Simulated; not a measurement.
# GeMg2, PBE: a self-consistent calculation at fixed positions

Program: an electronic-structure code (development build), plane waves with its own PAW datasets. The cell is a slab in vacuum. It was generated, and needn't be a real material.

## Input

Lengths are in Å, energies in eV and positions fractional. Keys for the starting density, mixing and convergence are left out.

```yaml
crystal:
  lattice:
    - [4.651732, 0.0, 0.0]
    - [2.319126, -3.969832, 0.0]
    - [0.0, 0.0, 11.367286]
  atoms:
    - { symbol: Ge, position: [0.080129, 0.045055, 0.047391] }
    - { symbol: Mg, position: [0.308832, 0.384215, 0.110306] }
    - { symbol: Mg, position: [0.151126, 0.974332, 0.241226] }
kpoints:
  mp_grid: { grid: [5, 5, 1], shift: [0.5, 0.0, 0.0] }
magnetization:
  spin_polarized: false
scf:
  occupations: { method: fermi_dirac, width: 0.0111 }
  lower_state_search: "off"
hamiltonian:
  pseudopotentials: { kind: paw }
  xc: pbe
basis:
  ecutwfc: 420
```

## Result

- Free energy: -8139.6719 eV per cell, -2713.2240 eV per atom (its zero depends on the PAW datasets)
- Energy extrapolated to zero smearing: -8139.6719 eV per cell
- Valence electrons: 34
- k-points at the start of the run: 13
- Spin: not polarised

Electrons near each atom are the smooth valence density's integral over a sphere (radii in Å: Ge 1.40, Mg 1.40). The spheres may overlap, only waves up to 11 Å⁻¹ are summed, and the values aren't ionic charges.

| Atom | Electrons |
|---|---|
| Ge 1 | 12.91 |
| Mg 2 | 8.99 |
| Mg 3 | 9.05 |

Long-wave Fourier components of the smooth valence density, as its integral over the cell times exp(-iG·r), in electrons:

| h k l | d, Å | Re | Im |
|---|---|---|---|
| 0 0 1 | 11.367 | 21.0 | -19.7 |
| 0 0 2 | 5.684 | 3.19 | -16.8 |
| 1 0 0 | 4.017 | 11.5 | -19.1 |
| 1 1 0 | 4.011 | 10.6 | -6.14 |
| 0 1 0 | 3.970 | 12.5 | -7.06 |
| 0 0 3 | 3.789 | 1.42 | -7.77 |
| 1 0 1 | 3.787 | -5.20 | -16.5 |
| 1 0 -1 | 3.787 | 19.7 | -5.41 |
| 1 1 1 | 3.782 | 2.41 | -8.13 |
| 1 1 -1 | 3.782 | 8.71 | 3.79 |
| 0 1 1 | 3.748 | 3.05 | -13.7 |
| 0 1 -1 | 3.748 | 8.96 | 0.28 |
| 1 0 2 | 3.280 | -7.70 | -2.35 |
| 1 0 -2 | 3.280 | 12.9 | 3.60 |

This state isn't known to be the ground state.
